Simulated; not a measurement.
# Ir6B8Hf2, PBE: a self-consistent calculation at fixed positions

Program: an electronic-structure code (development build), plane waves with its own PAW datasets. The cell is a crystal's, with a point defect. It was generated, and needn't be a real material.

## Input

Lengths are in Å, energies in eV and positions fractional. Keys for the starting density, mixing and convergence are left out.

```yaml
crystal:
  lattice:
    - [7.512161, 0.257555, -0.119276]
    - [-3.533031, 6.419711, 0.122649]
    - [-0.055103, 0.033613, 3.518109]
  atoms:
    - { symbol: Ir, position: [0.078228, 0.331321, 0.259274] }
    - { symbol: B, position: [0.746459, 0.065635, 0.738133] }
    - { symbol: Ir, position: [0.665123, 0.75632, 0.27268] }
    - { symbol: Ir, position: [0.929161, 0.670985, 0.749905] }
    - { symbol: Ir, position: [0.252462, 0.936442, 0.254686] }
    - { symbol: Ir, position: [0.332683, 0.252063, 0.758669] }
    - { symbol: Hf, position: [0.346899, 0.66205, 0.776163] }
    - { symbol: Hf, position: [0.670262, 0.348818, 0.24569] }
    - { symbol: B, position: [0.996964, 0.000664, 0.014297] }
    - { symbol: B, position: [0.008014, 0.002762, 0.494595] }
    - { symbol: Ir, position: [0.396595, 0.440117, 0.257717] }
    - { symbol: B, position: [0.975277, 0.40194, 0.744392] }
    - { symbol: B, position: [0.56299, 0.960388, 0.225378] }
    - { symbol: B, position: [0.610468, 0.558799, 0.760602] }
    - { symbol: B, position: [0.035929, 0.60122, 0.257468] }
    - { symbol: B, position: [0.426087, 0.028639, 0.72206] }
kpoints:
  mp_grid: { grid: [3, 3, 5], shift: [0.5, 0.5, 0.5] }
magnetization:
  spin_polarized: false
scf:
  occupations: { method: fermi_dirac }
  lower_state_search: "off"
hamiltonian:
  pseudopotentials: { kind: paw }
  xc: pbe
basis:
  ecutwfc: 420
```

## Result

- Free energy: -104293.3714 eV per cell, -6518.3357 eV per atom (its zero depends on the PAW datasets)
- Energy extrapolated to zero smearing: -104293.2449 eV per cell
- Valence electrons: 178
- k-points at the start of the run: 23
- Spin: not polarised

Electrons near each atom are the smooth valence density's integral over a sphere (radii in Å: Ir 1.40, B 1.15, Hf 1.40). The spheres may overlap, only waves up to 11 Å⁻¹ are summed, and the values aren't ionic charges.

| Atom | Electrons |
|---|---|
| Ir 1 | 16.94 |
| B 2 | 2.38 |
| Ir 3 | 16.72 |
| Ir 4 | 16.53 |
| Ir 5 | 16.52 |
| Ir 6 | 17.33 |
| Hf 7 | 24.52 |
| Hf 8 | 24.33 |
| B 9 | 3.07 |
| B 10 | 3.12 |
| Ir 11 | 18.31 |
| B 12 | 3.20 |
| B 13 | 3.09 |
| B 14 | 3.44 |
| B 15 | 3.30 |
| B 16 | 3.26 |

Long-wave Fourier components of the smooth valence density, as its integral over the cell times exp(-iG·r), in electrons:

| h k l | d, Å | Re | Im |
|---|---|---|---|
| 1 0 0 | 6.705 | -21.9 | -19.9 |
| 0 1 0 | 6.536 | -34.5 | 1.40 |
| 1 -1 0 | 6.318 | 11.2 | -6.78 |
| 1 1 0 | 3.885 | 8.69 | -3.64 |
| 2 -1 0 | 3.748 | 9.43 | -7.63 |
| 1 -2 0 | 3.659 | 10.4 | -4.24 |
| 0 0 1 | 3.516 | 0.92 | -19.8 |
| 2 0 0 | 3.352 | -15.3 | 10.2 |
| 0 2 0 | 3.268 | -22.6 | 15.3 |
| 2 -2 0 | 3.159 | -26.8 | 13.3 |
| 1 0 -1 | 3.138 | -22.1 | -8.51 |
| 0 1 1 | 3.124 | -26.1 | 1.33 |
| 1 -1 -1 | 3.123 | 5.81 | 5.27 |
| 1 0 1 | 3.091 | 18.5 | 3.32 |

This state isn't known to be the ground state.
